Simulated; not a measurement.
# Si2Os2Ho, a composed functional: a self-consistent calculation at fixed positions

Program: an electronic-structure code (development build), plane waves with its own PAW datasets. The cell matches entry 1538240 of the Crystallography Open Database, at 0.986 times its volume per atom.

## Input

Lengths are in Å, energies in eV and positions fractional. Keys for the starting density, mixing and convergence are left out.

```yaml
crystal:
  lattice:
    - [0.0, 4.106111, 0.0]
    - [4.106111, 0.0, 0.0]
    - [2.053056, 2.053056, -4.811698]
  atoms:
    - { symbol: Si, position: [0.381, 0.381, 0.238] }
    - { symbol: Si, position: [0.619, 0.619, 0.762] }
    - { symbol: Os, position: [0.75, 0.25, 0.5] }
    - { symbol: Os, position: [0.25, 0.75, 0.5] }
    - { symbol: Ho, position: [0.0, 0.0, 0.0] }
kpoints:
  mp_grid: { grid: [5, 5, 4], shift: [0.0, 0.0, 0.0] }
magnetization:
  spin_polarized: false
scf:
  occupations: { method: fermi_dirac }
hamiltonian:
  pseudopotentials: { kind: paw }
  xc: { exchange: r2scan, correlation: pbesol }
basis:
  ecutwfc: 500
```

## Result

- Free energy: -35446.2017 eV per cell, -7089.2403 eV per atom (its zero depends on the PAW datasets)
- Energy extrapolated to zero smearing: -35445.9940 eV per cell
- Valence electrons: 61
- k-points at the start of the run: 51 (the crystal's symmetry wasn't imposed)
- Spin: not polarised

Electrons near each atom are the smooth valence density's integral over a sphere (radii in Å: Si 1.40, Os 1.40, Ho 1.40). The spheres may overlap, only waves up to 11 Å⁻¹ are summed, and the values aren't ionic charges.

| Atom | Electrons |
|---|---|
| Si 1 | 4.23 |
| Si 2 | 4.23 |
| Os 3 | 15.18 |
| Os 4 | 15.18 |
| Ho 5 | 18.91 |

Long-wave Fourier components of the smooth valence density, as its integral over the cell times exp(-iG·r), in electrons:

| h k l | d, Å | Re | Im |
|---|---|---|---|
| 0 0 1 | 4.812 | -7.99 | 0.00 |
| 0 1 1 | 3.777 | 12.8 | 0.00 |
| 1 0 1 | 3.777 | 12.8 | 0.00 |
| 0 1 0 | 3.777 | 12.8 | 0.00 |
| 1 0 0 | 3.777 | 12.8 | 0.00 |
| 1 -1 0 | 2.904 | -2.42 | 0.00 |
| 1 1 1 | 2.904 | -2.42 | 0.00 |
| 0 1 2 | 2.528 | 12.6 | 0.00 |
| 1 0 2 | 2.528 | 12.6 | 0.00 |
| 0 1 -1 | 2.528 | 12.6 | 0.00 |
| 1 0 -1 | 2.528 | 12.6 | 0.00 |
| 1 1 2 | 2.486 | 26.3 | 0.00 |
| 1 -1 1 | 2.486 | 26.3 | 0.00 |
| 1 -1 -1 | 2.486 | 26.3 | 0.00 |

This state isn't known to be the ground state.
